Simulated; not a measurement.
# Rb2Rh2S4, r2SCAN: a self-consistent calculation at fixed positions

Program: an electronic-structure code (development build), plane waves with its own PAW datasets. The cell is a known structure type with other elements put in, at an estimated volume. It was generated, and needn't be a real material.

## Input

Lengths are in Å, energies in eV and positions fractional. Keys for the starting density, mixing and convergence are left out.

```yaml
crystal:
  lattice:
    - [3.34872898, 3.37539938, 0.0]
    - [3.34872898, -3.37539938, 0.0]
    - [0.0, 0.0, -9.29615139]
  atoms:
    - { symbol: Rb, position: [0.25, 0.75, 0.8019] }
    - { symbol: Rb, position: [0.75, 0.25, 0.1981] }
    - { symbol: Rh, position: [0.25, 0.75, 0.4068] }
    - { symbol: Rh, position: [0.75, 0.25, 0.5932] }
    - { symbol: S, position: [0.25, 0.75, 0.1504] }
    - { symbol: S, position: [0.75, 0.25, 0.8496] }
    - { symbol: S, position: [0.75, 0.75, 0.5] }
    - { symbol: S, position: [0.25, 0.25, 0.5] }
kpoints:
  mp_grid: { grid: [4, 4, 2], shift: [0.5, 0.5, 0.0] }
magnetization:
  spin_polarized: false
scf:
  occupations: { method: fermi_dirac }
  lower_state_search: "off"
hamiltonian:
  pseudopotentials: { kind: paw }
  xc: r2scan
basis:
  ecutwfc: 500
```

## Result

- Free energy: -23014.0912 eV per cell, -2876.7614 eV per atom (its zero depends on the PAW datasets)
- Energy extrapolated to zero smearing: -23013.9461 eV per cell
- Valence electrons: 76
- k-points at the start of the run: 12
- Spin: not polarised

Electrons near each atom are the smooth valence density's integral over a sphere (radii in Å: Rb 1.40, Rh 1.40, S 1.32). The spheres may overlap, only waves up to 11 Å⁻¹ are summed, and the values aren't ionic charges.

| Atom | Electrons |
|---|---|
| Rb 1 | 7.47 |
| Rb 2 | 7.47 |
| Rh 3 | 16.06 |
| Rh 4 | 16.06 |
| S 5 | 5.17 |
| S 6 | 5.17 |
| S 7 | 5.26 |
| S 8 | 5.26 |

Long-wave Fourier components of the smooth valence density, as its integral over the cell times exp(-iG·r), in electrons:

| h k l | d, Å | Re | Im |
|---|---|---|---|
| 0 0 1 | 9.296 | -26.0 | 0.00 |
| 0 0 2 | 4.648 | 6.44 | 0.00 |
| 1 0 1 | 4.233 | -10.1 | 0.00 |
| 1 0 -1 | 4.233 | 10.1 | 0.00 |
| 0 1 1 | 4.233 | 10.1 | 0.00 |
| 0 1 -1 | 4.233 | -10.1 | 0.00 |
| 1 -1 0 | 3.375 | -32.8 | 0.00 |
| 1 1 0 | 3.349 | 32.6 | 0.00 |
| 1 0 2 | 3.324 | 21.1 | 0.00 |
| 1 0 -2 | 3.324 | -21.1 | 0.00 |
| 0 1 2 | 3.324 | -21.1 | 0.00 |
| 0 1 -2 | 3.324 | 21.1 | 0.00 |
| 1 -1 1 | 3.173 | 6.76 | 0.00 |
| 1 -1 -1 | 3.173 | 6.76 | 0.00 |

This state isn't known to be the ground state.
